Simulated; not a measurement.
# CsF6Bi, r2SCAN: a self-consistent calculation at fixed positions

Program: an electronic-structure code (development build), plane waves with its own PAW datasets. The cell is a slab in vacuum. It was generated, and needn't be a real material.

## Input

Lengths are in Å, energies in eV and positions fractional. Keys for the starting density, mixing and convergence are left out.

```yaml
crystal:
  lattice:
    - [5.470758, 0.0, 0.0]
    - [-0.598555, -5.385441, 0.0]
    - [0.0, 0.0, 21.3950525]
  atoms:
    - { symbol: Cs, position: [0.414946, 0.450849, 0.60271189] }
    - { symbol: F, position: [0.729064, 0.116352, 0.42825567] }
    - { symbol: F, position: [0.072591, 0.788742, 0.39728811] }
    - { symbol: F, position: [0.78805, 0.692846, 0.49588424] }
    - { symbol: F, position: [0.263511, 0.862123, 0.53939912] }
    - { symbol: F, position: [0.86173, 0.170827, 0.54534692] }
    - { symbol: F, position: [0.200162, 0.242425, 0.46386826] }
    - { symbol: Bi, position: [0.984825, 0.967463, 0.472315] }
kpoints:
  mp_grid: { grid: [4, 4, 1], shift: [0.0, 0.0, 0.0] }
magnetization:
  spin_polarized: false
scf:
  occupations: { method: fermi_dirac }
  lower_state_search: "off"
hamiltonian:
  pseudopotentials: { kind: paw }
  xc: r2scan
efield:
  axis: 3
  dipole_correction: true
  amplitude: 0.025
basis:
  ecutwfc: 500
```

## Result

- Free energy: -22954.5643 eV per cell, -2869.3205 eV per atom (its zero depends on the PAW datasets)
- Energy extrapolated to zero smearing: -22954.5643 eV per cell
- Valence electrons: 66
- k-points at the start of the run: 10
- Spin: not polarised

Electrons near each atom are the smooth valence density's integral over a sphere (radii in Å: Cs 1.40, F 0.96, Bi 1.40). The spheres may overlap, only waves up to 11 Å⁻¹ are summed, and the values aren't ionic charges.

| Atom | Electrons |
|---|---|
| Cs 1 | 6.66 |
| F 2 | 6.74 |
| F 3 | 6.71 |
| F 4 | 6.83 |
| F 5 | 6.69 |
| F 6 | 6.73 |
| F 7 | 6.82 |
| Bi 8 | 13.87 |

Long-wave Fourier components of the smooth valence density, as its integral over the cell times exp(-iG·r), in electrons:

| h k l | d, Å | Re | Im |
|---|---|---|---|
| 0 0 1 | 21.395 | -60.6 | -2.84 |
| 0 0 2 | 10.697 | 46.6 | 5.54 |
| 0 0 3 | 7.132 | -29.1 | -7.57 |
| 1 0 0 | 5.437 | 18.5 | 0.24 |
| 0 1 0 | 5.385 | 17.4 | 1.24 |
| 0 0 4 | 5.349 | 13.4 | 8.11 |
| 1 0 1 | 5.270 | -15.9 | -8.57 |
| 1 0 -1 | 5.270 | -20.1 | 6.65 |
| 0 1 1 | 5.223 | -14.7 | -7.41 |
| 0 1 -1 | 5.223 | -19.7 | 5.44 |
| 1 0 2 | 4.847 | 12.8 | 14.8 |
| 1 0 -2 | 4.847 | 19.8 | -9.50 |
| 0 1 2 | 4.810 | 13.1 | 10.7 |
| 0 1 -2 | 4.810 | 19.6 | -9.82 |

This state isn't known to be the ground state.
